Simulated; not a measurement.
# Ag2Li4Pb2, a composed functional: a self-consistent calculation at fixed positions

Program: an electronic-structure code (development build), plane waves with its own PAW datasets. The cell is strained, with displaced atoms. It was generated, and needn't be a real material.

## Input

Lengths are in Å, energies in eV and positions fractional. Keys for the starting density, mixing and convergence are left out.

```yaml
crystal:
  lattice:
    - [-3.397575, 6.82342, 3.321402]
    - [3.472247, -0.008013, 3.4121]
    - [3.449649, 3.430455, 0.014584]
  atoms:
    - { symbol: Ag, position: [0.396757, 0.126867, 0.728707] }
    - { symbol: Ag, position: [0.861314, 0.586, 0.80106] }
    - { symbol: Li, position: [0.143594, 0.39895, 0.257893] }
    - { symbol: Li, position: [0.607496, 0.888945, 0.277528] }
    - { symbol: Pb, position: [0.983758, 0.991315, 0.019] }
    - { symbol: Pb, position: [0.466414, 0.483216, 0.00014] }
    - { symbol: Li, position: [0.265298, 0.759902, 0.489711] }
    - { symbol: Li, position: [0.784746, 0.257891, 0.457814] }
kpoints:
  mp_grid: { grid: [1, 3, 3], shift: [0, 0, 0] }
magnetization:
  spin_polarized: false
scf:
  occupations: { method: fermi_dirac, width: 0.0183 }
hamiltonian:
  pseudopotentials: { kind: paw }
  xc:
    exchange: pbe
    correlation: pbe
    exx: { coeff: 0.374, omega: 0.189 }
basis:
  ecutwfc: 420
```

## Result

The hybrid ran on the mesh above. Its free energy and density were then corrected to a 3×5×5 mesh, by adding the change that a PBE run showed between the two meshes.

- Free energy: -39835.9296 eV per cell, -4979.4912 eV per atom (its zero depends on the PAW datasets)
- Valence electrons: 78
- k-points at the start of the run: 5
- Spin: not polarised

Electrons near each atom are the smooth valence density's integral over a sphere (radii in Å: Ag 1.40, Li 1.40, Pb 1.40). The spheres may overlap, only waves up to 11 Å⁻¹ are summed, and the values aren't ionic charges.

| Atom | Electrons |
|---|---|
| Ag 1 | 18.09 |
| Ag 2 | 18.06 |
| Li 3 | 2.68 |
| Li 4 | 2.60 |
| Pb 5 | 12.06 |
| Pb 6 | 12.14 |
| Li 7 | 2.54 |
| Li 8 | 2.58 |

Long-wave Fourier components of the smooth valence density, as the integral over the cell of the density times exp(-iG·r), in electrons:

| h k l | d, Å | Re | Im |
|---|---|---|---|
| 1 0 0 | 7.806 | -2.62 | 1.04 |
| 0 1 1 | 4.164 | -2.75 | 0.30 |
| 1 0 1 | 4.134 | 3.01 | 0.13 |
| 0 1 0 | 4.117 | -2.44 | -3.45 |
| 1 -1 0 | 3.973 | 10.1 | -23.4 |
| 1 1 1 | 3.961 | 15.3 | -22.2 |
| 0 0 1 | 3.938 | 17.0 | 22.8 |
| 2 0 0 | 3.903 | 15.3 | 31.8 |
| 1 -1 -1 | 3.442 | -10.2 | 1.72 |
| 2 0 1 | 3.423 | -11.1 | 8.05 |
| 1 1 0 | 3.382 | -10.3 | 1.13 |
| 2 -1 0 | 3.154 | 2.41 | -0.22 |
| 2 1 1 | 3.121 | 3.63 | -1.27 |
| 1 0 -1 | 3.112 | 5.62 | 6.36 |

This state isn't known to be the ground state.
